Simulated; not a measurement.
# Ba2O6YSb, PBE with spin-orbit coupling: a self-consistent calculation at fixed positions

Program: an electronic-structure code (development build), plane waves with its own PAW datasets. The cell is a known structure type with other elements put in, at an estimated volume. It was generated, and needn't be a real material.

## Input

Lengths are in Å, energies in eV and positions fractional. Keys for the starting density, mixing and convergence are left out.

```yaml
crystal:
  lattice:
    - [0.0, 4.213735, 4.213735]
    - [4.213735, 0.0, 4.213735]
    - [4.213735, 4.213735, 0.0]
  atoms:
    - { symbol: Ba, position: [0.25, 0.25, 0.25] }
    - { symbol: Ba, position: [0.75, 0.75, 0.75] }
    - { symbol: O, position: [0.765, 0.235, 0.235] }
    - { symbol: O, position: [0.235, 0.765, 0.235] }
    - { symbol: O, position: [0.235, 0.765, 0.765] }
    - { symbol: O, position: [0.765, 0.235, 0.765] }
    - { symbol: O, position: [0.235, 0.235, 0.765] }
    - { symbol: O, position: [0.765, 0.765, 0.235] }
    - { symbol: "Y", position: [0.5, 0.5, 0.5] }
    - { symbol: Sb, position: [0.0, 0.0, 0.0] }
kpoints:
  mp_grid: { grid: [4, 4, 4], shift: [0.0, 0.0, 0.0] }
magnetization:
  noncollinear: true
  spin_orbit: true
scf:
  occupations: { method: fermi_dirac }
hamiltonian:
  pseudopotentials: { kind: paw_fr }
  xc: pbe
basis:
  ecutwfc: 420
```

## Result

- Free energy: -25661.1581 eV per cell, -2566.1158 eV per atom (its zero depends on the PAW datasets)
- Energy extrapolated to zero smearing: -25661.1581 eV per cell
- Valence electrons: 82
- k-points at the start of the run: 8
- Spin: spinor wavefunctions, with every site's spin moment under 0.01 μB

Electrons near each atom are the smooth valence density's integral over a sphere (radii in Å: Ba 1.40, O 0.95, Y 1.40, Sb 1.40). The spheres may overlap, only waves up to 11 Å⁻¹ are summed, and the values aren't ionic charges.

| Atom | Electrons |
|---|---|
| Ba 1 | 7.37 |
| Ba 2 | 7.37 |
| O 3 | 5.73 |
| O 4 | 5.73 |
| O 5 | 5.73 |
| O 6 | 5.73 |
| O 7 | 5.73 |
| O 8 | 5.73 |
| Y 9 | 9.16 |
| Sb 10 | 14.05 |

Long-wave Fourier components of the smooth valence density, as its integral over the cell times exp(-iG·r), in electrons:

| h k l | d, Å | Re | Im |
|---|---|---|---|
| 0 0 1 | 4.866 | 6.87 | 0.00 |
| 0 1 0 | 4.866 | 6.87 | 0.00 |
| 1 0 0 | 4.866 | 6.87 | 0.00 |
| 1 1 1 | 4.866 | 6.87 | 0.00 |
| 0 1 1 | 4.214 | 17.8 | 0.00 |
| 1 0 1 | 4.214 | 17.8 | 0.00 |
| 1 1 0 | 4.214 | 17.8 | 0.00 |
| 1 2 1 | 2.980 | 11.9 | 0.00 |
| 2 1 1 | 2.980 | 11.9 | 0.00 |
| 0 1 -1 | 2.980 | 11.9 | 0.00 |
| 1 0 -1 | 2.980 | 11.9 | 0.00 |
| 1 1 2 | 2.980 | 11.9 | 0.00 |
| 1 -1 0 | 2.980 | 11.9 | 0.00 |
| 0 1 2 | 2.541 | 2.56 | 0.00 |

This state isn't known to be the ground state.
